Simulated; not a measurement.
# NF3Na, a composed functional: a self-consistent calculation at fixed positions

Program: an electronic-structure code (development build), plane waves with its own PAW datasets. The cell is a known structure type with other elements put in, then strained and with its atoms displaced. It was generated, and needn't be a real material.

## Input

Lengths are in Å, energies in eV and positions fractional. Keys for the starting density, mixing and convergence are left out.

```yaml
crystal:
  lattice:
    - [3.849111, -0.033339, -0.004859]
    - [-0.033339, 3.837528, -0.011582]
    - [-0.004859, -0.011582, 3.816665]
  atoms:
    - { symbol: "N", position: [0.540233, 0.509386, 0.519322] }
    - { symbol: F, position: [0.584382, 0.53125, 0.976199] }
    - { symbol: F, position: [0.976743, 0.483696, 0.452868] }
    - { symbol: F, position: [0.497897, 0.005518, 0.552847] }
    - { symbol: Na, position: [0.024409, 0.020898, 0.000862] }
kpoints:
  mp_grid: { grid: [5, 5, 5], shift: [0.0, 0.0, 0.5] }
magnetization:
  spin_polarized: false
scf:
  occupations: { method: methfessel_paxton, width: 0.0111 }
  lower_state_search: "off"
hamiltonian:
  pseudopotentials: { kind: paw }
  xc: { exchange: r2scan, correlation: pbe }
basis:
  ecutwfc: 500
```

## Result

- Free energy: -4296.4945 eV per cell, -859.2989 eV per atom (its zero depends on the PAW datasets)
- Energy extrapolated to zero smearing: -4296.4945 eV per cell
- Valence electrons: 35
- k-points at the start of the run: 63
- Spin: not polarised

Electrons near each atom are the smooth valence density's integral over a sphere (radii in Å: N 1.02, F 0.96, Na 1.40). The spheres may overlap, only waves up to 11 Å⁻¹ are summed, and the values aren't ionic charges.

| Atom | Electrons |
|---|---|
| N 1 | 4.20 |
| F 2 | 6.63 |
| F 3 | 6.63 |
| F 4 | 6.63 |
| Na 5 | 8.15 |

Long-wave Fourier components of the smooth valence density, as its integral over the cell times exp(-iG·r), in electrons:

| h k l | d, Å | Re | Im |
|---|---|---|---|
| 1 0 0 | 3.849 | -1.69 | 3.61 |
| 0 1 0 | 3.837 | -2.18 | -0.40 |
| 0 0 1 | 3.817 | -1.85 | 1.48 |
| 1 -1 0 | 2.741 | 3.66 | -2.78 |
| 0 1 -1 | 2.714 | 4.27 | -1.43 |
| 1 0 -1 | 2.714 | 4.84 | 4.47 |
| 1 0 1 | 2.707 | 4.38 | -3.81 |
| 0 1 1 | 2.698 | 3.75 | 2.75 |
| 1 1 0 | 2.694 | 2.41 | -7.09 |
| 1 -1 1 | 2.229 | 16.4 | -0.14 |
| 1 -1 -1 | 2.224 | 15.8 | -1.46 |
| 1 1 -1 | 2.207 | 14.7 | -3.41 |
| 1 1 1 | 2.195 | 14.9 | -2.46 |
| 2 0 0 | 1.924 | 15.9 | -4.42 |

This state isn't known to be the ground state.
